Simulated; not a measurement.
# Hg2CuHf, r2SCAN: a self-consistent calculation at fixed positions

Program: an electronic-structure code (development build), plane waves with its own PAW datasets. The cell is strained, with displaced atoms. It was generated, and needn't be a real material.

## Input

Lengths are in Å, energies in eV and positions fractional. Keys for the starting density, mixing and convergence are left out.

```yaml
crystal:
  lattice:
    - [0.004954, 3.445307, 3.291066]
    - [3.389501, 0.065201, 3.230819]
    - [3.604061, 3.59962, -0.149359]
  atoms:
    - { symbol: Hg, position: [0.985426, 0.992489, 0.017939] }
    - { symbol: Hg, position: [0.753683, 0.722124, 0.749348] }
    - { symbol: Cu, position: [0.492597, 0.468805, 0.521316] }
    - { symbol: Hf, position: [0.273027, 0.255828, 0.250136] }
kpoints:
  mp_grid: { grid: [5, 5, 4], shift: [0.0, 0.0, 0.0] }
magnetization:
  spin_polarized: false
scf:
  occupations: { method: tetrahedron }
  lower_state_search: "off"
hamiltonian:
  pseudopotentials: { kind: paw }
  xc: r2scan
basis:
  ecutwfc: 500
```

## Result

- Free energy: -50019.0300 eV per cell, -12504.7575 eV per atom (its zero depends on the PAW datasets)
- Valence electrons: 85
- k-points at the start of the run: 51
- Spin: not polarised

Electrons near each atom are the smooth valence density's integral over a sphere (radii in Å: Hg 1.40, Cu 1.40, Hf 1.40). The spheres may overlap, only waves up to 11 Å⁻¹ are summed, and the values aren't ionic charges.

| Atom | Electrons |
|---|---|
| Hg 1 | 18.75 |
| Hg 2 | 18.60 |
| Cu 3 | 18.37 |
| Hf 4 | 23.73 |

Long-wave Fourier components of the smooth valence density, as its integral over the cell times exp(-iG·r), in electrons:

| h k l | d, Å | Re | Im |
|---|---|---|---|
| 0 0 1 | 4.167 | -0.97 | -4.66 |
| 1 0 0 | 3.932 | -3.75 | -4.17 |
| 1 1 1 | 3.929 | 4.95 | 3.49 |
| 0 1 0 | 3.839 | -4.25 | -7.58 |
| 0 1 1 | 3.484 | -3.20 | -1.71 |
| 1 0 1 | 3.484 | -3.23 | 1.38 |
| 1 1 0 | 3.330 | -3.24 | 6.88 |
| 1 1 2 | 2.543 | 49.6 | -2.33 |
| 1 0 -1 | 2.483 | 48.4 | 2.05 |
| 0 1 -1 | 2.436 | 47.1 | 7.06 |
| 1 -1 0 | 2.391 | 46.8 | -5.00 |
| 2 1 1 | 2.380 | 45.9 | -0.16 |
| 1 2 1 | 2.338 | 44.7 | 4.60 |
| 0 1 2 | 2.171 | -1.37 | 4.02 |

This state isn't known to be the ground state.
